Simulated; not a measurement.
# P4K4Pd2, PBE: a self-consistent calculation at fixed positions

Program: an electronic-structure code (development build), plane waves with its own PAW datasets. The cell is strained, with displaced atoms. It was generated, and needn't be a real material.

## Input

Lengths are in Å, energies in eV and positions fractional. Keys for the starting density, mixing and convergence are left out.

```yaml
crystal:
  lattice:
    - [6.316467, -0.05404, 0.103062]
    - [3.217324, -7.03542, 0.042832]
    - [-0.095683, -0.007386, -5.848701]
  atoms:
    - { symbol: P, position: [0.271425, 0.7854, 0.728071] }
    - { symbol: P, position: [0.739826, 0.206514, 0.235761] }
    - { symbol: P, position: [0.046345, 0.231739, 0.263555] }
    - { symbol: P, position: [0.921727, 0.777902, 0.753193] }
    - { symbol: K, position: [0.401727, 0.166129, 0.739249] }
    - { symbol: K, position: [0.58631, 0.853386, 0.268259] }
    - { symbol: Pd, position: [0.017174, 0.991947, 0.013662] }
    - { symbol: Pd, position: [0.985939, 0.008154, 0.527406] }
    - { symbol: K, position: [0.703065, 0.5888, 0.759903] }
    - { symbol: K, position: [0.306903, 0.441741, 0.242397] }
kpoints:
  mp_grid: { grid: [3, 3, 3], shift: [0.0, 0.0, 0.5] }
magnetization:
  spin_polarized: false
scf:
  occupations: { method: fermi_dirac }
  lower_state_search: "off"
hamiltonian:
  pseudopotentials: { kind: paw }
  xc: pbe
basis:
  ecutwfc: 420
```

## Result

- Free energy: -23121.0012 eV per cell, -2312.1001 eV per atom (its zero depends on the PAW datasets)
- Energy extrapolated to zero smearing: -23120.9963 eV per cell
- Valence electrons: 92
- k-points at the start of the run: 14
- Spin: not polarised

Electrons near each atom are the smooth valence density's integral over a sphere (radii in Å: P 1.39, K 1.40, Pd 1.40). The spheres may overlap, only waves up to 11 Å⁻¹ are summed, and the values aren't ionic charges.

| Atom | Electrons |
|---|---|
| P 1 | 4.92 |
| P 2 | 5.11 |
| P 3 | 4.86 |
| P 4 | 4.74 |
| K 5 | 7.84 |
| K 6 | 7.84 |
| Pd 7 | 17.53 |
| Pd 8 | 17.63 |
| K 9 | 8.13 |
| K 10 | 7.98 |

Long-wave Fourier components of the smooth valence density, as its integral over the cell times exp(-iG·r), in electrons:

| h k l | d, Å | Re | Im |
|---|---|---|---|
| 0 1 0 | 7.008 | 31.2 | 0.87 |
| 0 0 1 | 5.846 | -0.79 | 1.45 |
| 1 1 0 | 5.793 | 21.7 | 0.06 |
| 1 0 0 | 5.720 | 21.0 | 0.12 |
| 0 1 1 | 4.496 | -8.66 | 2.17 |
| 0 1 -1 | 4.483 | 6.25 | -0.20 |
| 1 1 -1 | 4.176 | -2.73 | -0.04 |
| 1 0 -1 | 4.153 | 2.64 | -3.39 |
| 1 1 1 | 4.057 | 4.78 | -1.52 |
| 1 0 1 | 4.027 | -1.25 | -0.63 |
| 1 2 0 | 3.786 | 29.1 | -1.82 |
| 1 -1 0 | 3.725 | 32.2 | 0.99 |
| 0 2 0 | 3.504 | 19.4 | -0.77 |
| 1 2 -1 | 3.203 | 22.5 | -3.96 |

This state isn't known to be the ground state.
